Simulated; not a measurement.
# Ba2YO6Re, a composed functional: a self-consistent calculation at fixed positions

Program: an electronic-structure code (development build), plane waves with its own PAW datasets. The cell matches entry 1525765 of the Crystallography Open Database, at 0.978 times its volume per atom.

## Input

Lengths are in Å, energies in eV and positions fractional. Keys for the starting density, mixing and convergence are left out.

```yaml
crystal:
  lattice:
    - [0.0, 4.105951, 4.105951]
    - [4.105951, 0.0, 4.105951]
    - [4.105951, 4.105951, 0.0]
  atoms:
    - { symbol: Ba, position: [0.25, 0.25, 0.25] }
    - { symbol: Ba, position: [0.75, 0.75, 0.75] }
    - { symbol: "Y", position: [0.5, 0.5, 0.5] }
    - { symbol: O, position: [0.75, 0.25, 0.25] }
    - { symbol: O, position: [0.25, 0.75, 0.25] }
    - { symbol: O, position: [0.25, 0.75, 0.75] }
    - { symbol: O, position: [0.75, 0.25, 0.75] }
    - { symbol: O, position: [0.25, 0.25, 0.75] }
    - { symbol: O, position: [0.75, 0.75, 0.25] }
    - { symbol: Re, position: [0.0, 0.0, 0.0] }
kpoints:
  mp_grid: { grid: [2, 2, 2], shift: [0, 0, 0] }
magnetization:
  spin_polarized: false
scf:
  occupations: { method: fermi_dirac }
hamiltonian:
  pseudopotentials: { kind: paw }
  xc:
    exchange: pbe
    correlation: pbe
    exx: [{ coeff: 0.184, omega: 0.588 }, { coeff: 0.107 }]
basis:
  ecutwfc: 420
```

## Result

The hybrid ran on the mesh above. Its free energy and density were then corrected to a 4×4×4 mesh, by adding the change that a PBE run showed between the two meshes.

- Free energy: -30036.0542 eV per cell, -3003.6054 eV per atom (its zero depends on the PAW datasets)
- Valence electrons: 82
- k-points at the start of the run: 3
- Spin: not polarised

Electrons near each atom are the smooth valence density's integral over a sphere (radii in Å: Ba 1.40, Y 1.40, O 0.95, Re 1.40). The spheres may overlap, only waves up to 11 Å⁻¹ are summed, and the values aren't ionic charges.

| Atom | Electrons |
|---|---|
| Ba 1 | 7.39 |
| Ba 2 | 7.39 |
| Y 3 | 9.94 |
| O 4 | 5.75 |
| O 5 | 5.75 |
| O 6 | 5.75 |
| O 7 | 5.75 |
| O 8 | 5.75 |
| O 9 | 5.75 |
| Re 10 | 13.78 |

Long-wave Fourier components of the smooth valence density, as its integral over the cell times exp(-iG·r), in electrons:

| h k l | d, Å | Re | Im |
|---|---|---|---|
| 0 0 1 | 4.741 | 3.39 | 0.00 |
| 0 1 0 | 4.741 | 3.39 | 0.00 |
| 1 0 0 | 4.741 | 3.39 | 0.00 |
| 1 1 1 | 4.741 | 3.39 | 0.00 |
| 0 1 1 | 4.106 | 17.2 | 0.00 |
| 1 0 1 | 4.106 | 17.2 | 0.00 |
| 1 1 0 | 4.106 | 17.2 | 0.00 |
| 1 2 1 | 2.903 | 10.4 | 0.00 |
| 2 1 1 | 2.903 | 10.4 | 0.00 |
| 0 1 -1 | 2.903 | 10.4 | 0.00 |
| 1 0 -1 | 2.903 | 10.4 | 0.00 |
| 1 1 2 | 2.903 | 10.4 | 0.00 |
| 1 -1 0 | 2.903 | 10.4 | 0.00 |
| 0 1 2 | 2.476 | 2.18 | 0.00 |

This state isn't known to be the ground state.
